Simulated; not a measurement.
# Cs4Sn2As4, r2SCAN: a self-consistent calculation at fixed positions

Program: an electronic-structure code (development build), plane waves with its own PAW datasets. The cell is strained, with displaced atoms. It was generated, and needn't be a real material.

## Input

Lengths are in Å, energies in eV and positions fractional. Keys for the starting density, mixing and convergence are left out.

```yaml
crystal:
  lattice:
    - [0.000202, 0.000317, 7.099059]
    - [7.481478, -3.945771, 3.549566]
    - [7.482895, 3.94884, -3.54914]
  atoms:
    - { symbol: Cs, position: [0.327256, 0.012716, 0.692475] }
    - { symbol: Cs, position: [0.654629, 0.024391, 0.328203] }
    - { symbol: Cs, position: [0.161196, 0.690729, 0.025707] }
    - { symbol: Cs, position: [0.80444, 0.31235, 0.963066] }
    - { symbol: Sn, position: [0.241035, 0.50681, 0.503505] }
    - { symbol: Sn, position: [0.724618, 0.490895, 0.474875] }
    - { symbol: As, position: [0.319802, 0.757842, 0.401462] }
    - { symbol: As, position: [0.607347, 0.260565, 0.553817] }
    - { symbol: As, position: [0.196996, 0.420216, 0.767988] }
    - { symbol: As, position: [0.891269, 0.551321, 0.219935] }
kpoints:
  mp_grid: { grid: [4, 3, 3], shift: [0.5, 0.5, 0.5] }
magnetization:
  spin_polarized: false
scf:
  occupations: { method: methfessel_paxton, width: 0.0276 }
  lower_state_search: "off"
hamiltonian:
  pseudopotentials: { kind: paw }
  xc: r2scan
basis:
  ecutwfc: 500
```

## Result

- Free energy: -54283.6241 eV per cell, -5428.3624 eV per atom (its zero depends on the PAW datasets)
- Energy extrapolated to zero smearing: -54283.6241 eV per cell
- Valence electrons: 124
- k-points at the start of the run: 18
- Spin: not polarised

Electrons near each atom are the smooth valence density's integral over a sphere (radii in Å: Cs 1.40, Sn 1.40, As 1.40). The spheres may overlap, only waves up to 11 Å⁻¹ are summed, and the values aren't ionic charges.

| Atom | Electrons |
|---|---|
| Cs 1 | 6.68 |
| Cs 2 | 6.67 |
| Cs 3 | 6.69 |
| Cs 4 | 6.69 |
| Sn 5 | 12.51 |
| Sn 6 | 12.20 |
| As 7 | 14.13 |
| As 8 | 14.24 |
| As 9 | 14.03 |
| As 10 | 13.97 |

Long-wave Fourier components of the smooth valence density, as its integral over the cell times exp(-iG·r), in electrons:

| h k l | d, Å | Re | Im |
|---|---|---|---|
| 0 1 1 | 7.482 | 36.2 | 4.98 |
| 0 0 1 | 6.984 | -36.9 | -4.09 |
| 0 1 0 | 6.981 | -41.7 | -4.01 |
| 1 1 0 | 6.414 | 3.30 | 9.62 |
| 1 0 -1 | 6.414 | 5.67 | 8.02 |
| 1 0 0 | 5.279 | -3.49 | -7.69 |
| 1 1 -1 | 5.279 | -2.29 | -2.21 |
| 1 1 1 | 4.314 | -24.6 | -5.85 |
| 1 0 -2 | 4.314 | -22.9 | 10.1 |
| 1 -1 -1 | 4.313 | 18.0 | -9.57 |
| 1 2 0 | 4.313 | 22.0 | -1.12 |
| 0 1 2 | 4.218 | -21.0 | -1.74 |
| 0 2 1 | 4.216 | -26.0 | -3.09 |
| 1 2 1 | 4.082 | 8.76 | -3.78 |

This state isn't known to be the ground state.
